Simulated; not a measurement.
# HoSi2Os2, PBE: a self-consistent calculation at fixed positions

Program: an electronic-structure code (development build), plane waves with its own PAW datasets. The cell is a known structure type with other elements put in, at an estimated volume. It was generated, and needn't be a real material.

## Input

Lengths are in Å, energies in eV and positions fractional. Keys for the starting density, mixing and convergence are left out.

```yaml
crystal:
  lattice:
    - [0.0, 4.06701977, 0.0]
    - [4.06701977, 0.0, 0.0]
    - [2.03350989, 2.03350989, -4.77312358]
  atoms:
    - { symbol: Ho, position: [0.0, 0.0, 0.0] }
    - { symbol: Si, position: [0.3783, 0.3783, 0.2434] }
    - { symbol: Si, position: [0.6217, 0.6217, 0.7566] }
    - { symbol: Os, position: [0.75, 0.25, 0.5] }
    - { symbol: Os, position: [0.25, 0.75, 0.5] }
kpoints:
  mp_grid: { grid: [5, 5, 4], shift: [0.5, 0.5, 0.5] }
magnetization:
  spin_polarized: true
scf:
  occupations: { method: fermi_dirac }
hamiltonian:
  pseudopotentials: { kind: paw }
  xc: pbe
basis:
  ecutwfc: 420
```

## Result

- Free energy: -35363.1453 eV per cell, -7072.6291 eV per atom (its zero depends on the PAW datasets)
- Energy extrapolated to zero smearing: -35363.0637 eV per cell
- Valence electrons: 61
- k-points at the start of the run: 50 (the crystal's symmetry wasn't imposed)
- Spin: collinear
- Total spin moment of the cell: about 3.7 μB

Electrons near each atom are the smooth valence density's integral over a sphere (radii in Å: Ho 1.40, Si 1.40, Os 1.40). The spheres may overlap, only waves up to 11 Å⁻¹ are summed, and the values aren't ionic charges. The spin moments are the program's own, from other spheres that don't overlap.

| Atom | Electrons | Spin moment, μB |
|---|---|---|
| Ho 1 | 18.94 | 3.69 |
| Si 2 | 4.32 | 0.00 |
| Si 3 | 4.32 | 0.00 |
| Os 4 | 15.25 | 0.01 |
| Os 5 | 15.25 | 0.01 |

Long-wave Fourier components of the smooth valence density, as its integral over the cell times exp(-iG·r), in electrons:

| h k l | d, Å | Re | Im |
|---|---|---|---|
| 0 0 1 | 4.773 | -8.04 | 0.00 |
| 0 1 1 | 3.742 | 12.8 | 0.00 |
| 1 0 1 | 3.742 | 12.8 | 0.00 |
| 0 1 0 | 3.742 | 12.8 | 0.00 |
| 1 0 0 | 3.742 | 12.8 | 0.00 |
| 1 1 1 | 2.876 | -2.39 | 0.00 |
| 1 -1 0 | 2.876 | -2.38 | 0.00 |
| 0 1 2 | 2.506 | 12.5 | 0.00 |
| 1 0 2 | 2.506 | 12.5 | 0.00 |
| 0 1 -1 | 2.506 | 12.5 | 0.00 |
| 1 0 -1 | 2.506 | 12.5 | 0.00 |
| 1 1 2 | 2.463 | 25.9 | 0.00 |
| 1 -1 1 | 2.463 | 25.9 | 0.00 |
| 1 -1 -1 | 2.463 | 25.9 | 0.00 |

This state isn't known to be the ground state. An open f shell has many self-consistent states, and a run often ends in a higher one.
